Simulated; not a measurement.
# Cl, a composed functional: a self-consistent calculation at fixed positions

Program: an electronic-structure code (development build), plane waves with its own PAW datasets. The system is an isolated atom, molecule or cluster in a periodic box.

## Input

Lengths are in Å, energies in eV and positions fractional. Keys for the starting density, mixing and convergence are left out.

```yaml
crystal:
  lattice:
    - [8.548888, 0.0, 0.0]
    - [0.0, 9.524995, 0.0]
    - [0.0, 0.0, 10.210052]
  atoms:
    - { symbol: Cl, position: [0.290525, 0.880751, 0.531179] }
kpoints:
  mp_grid: { grid: [1, 1, 1], shift: [0.0, 0.0, 0.0] }
magnetization:
  spin_polarized: false
scf:
  occupations: { method: fermi_dirac }
  lower_state_search: "off"
hamiltonian:
  pseudopotentials: { kind: paw }
  xc: { exchange: { rpbe: 0.14, b88: 0.86 }, correlation: lyp }
basis:
  ecutwfc: 420
```

## Result

- Free energy: -1083.2925 eV per cell, -1083.2925 eV per atom (its zero depends on the PAW datasets)
- Energy extrapolated to zero smearing: -1083.1574 eV per cell
- Valence electrons: 7
- k-points at the start of the run: 1
- Spin: not polarised

Electrons near each atom are the smooth valence density's integral over a sphere (radii in Å: Cl 1.28). The spheres may overlap, only waves up to 11 Å⁻¹ are summed, and the values aren't ionic charges.

| Atom | Electrons |
|---|---|
| Cl 1 | 5.80 |

Long-wave Fourier components of the smooth valence density, as its integral over the cell times exp(-iG·r), in electrons:

| h k l | d, Å | Re | Im |
|---|---|---|---|
| 0 0 1 | 10.210 | -6.43 | 1.28 |
| 0 1 0 | 9.525 | 4.75 | 4.42 |
| 1 0 0 | 8.549 | -1.61 | -6.17 |
| 0 1 1 | 6.965 | -5.18 | -3.20 |
| 0 1 -1 | 6.965 | -3.56 | -4.93 |
| 1 0 1 | 6.555 | 2.60 | 5.38 |
| 1 0 -1 | 6.555 | 0.35 | 5.96 |
| 1 1 0 | 6.362 | 2.81 | -5.21 |
| 1 -1 0 | 6.362 | -4.99 | -3.18 |
| 1 1 1 | 5.400 | -1.63 | 5.31 |
| 1 1 -1 | 5.400 | -3.54 | 4.28 |
| 1 -1 1 | 5.400 | 5.17 | 2.01 |
| 1 -1 -1 | 5.400 | 4.01 | 3.84 |
| 0 0 2 | 5.105 | 4.99 | -2.06 |

This state isn't known to be the ground state.
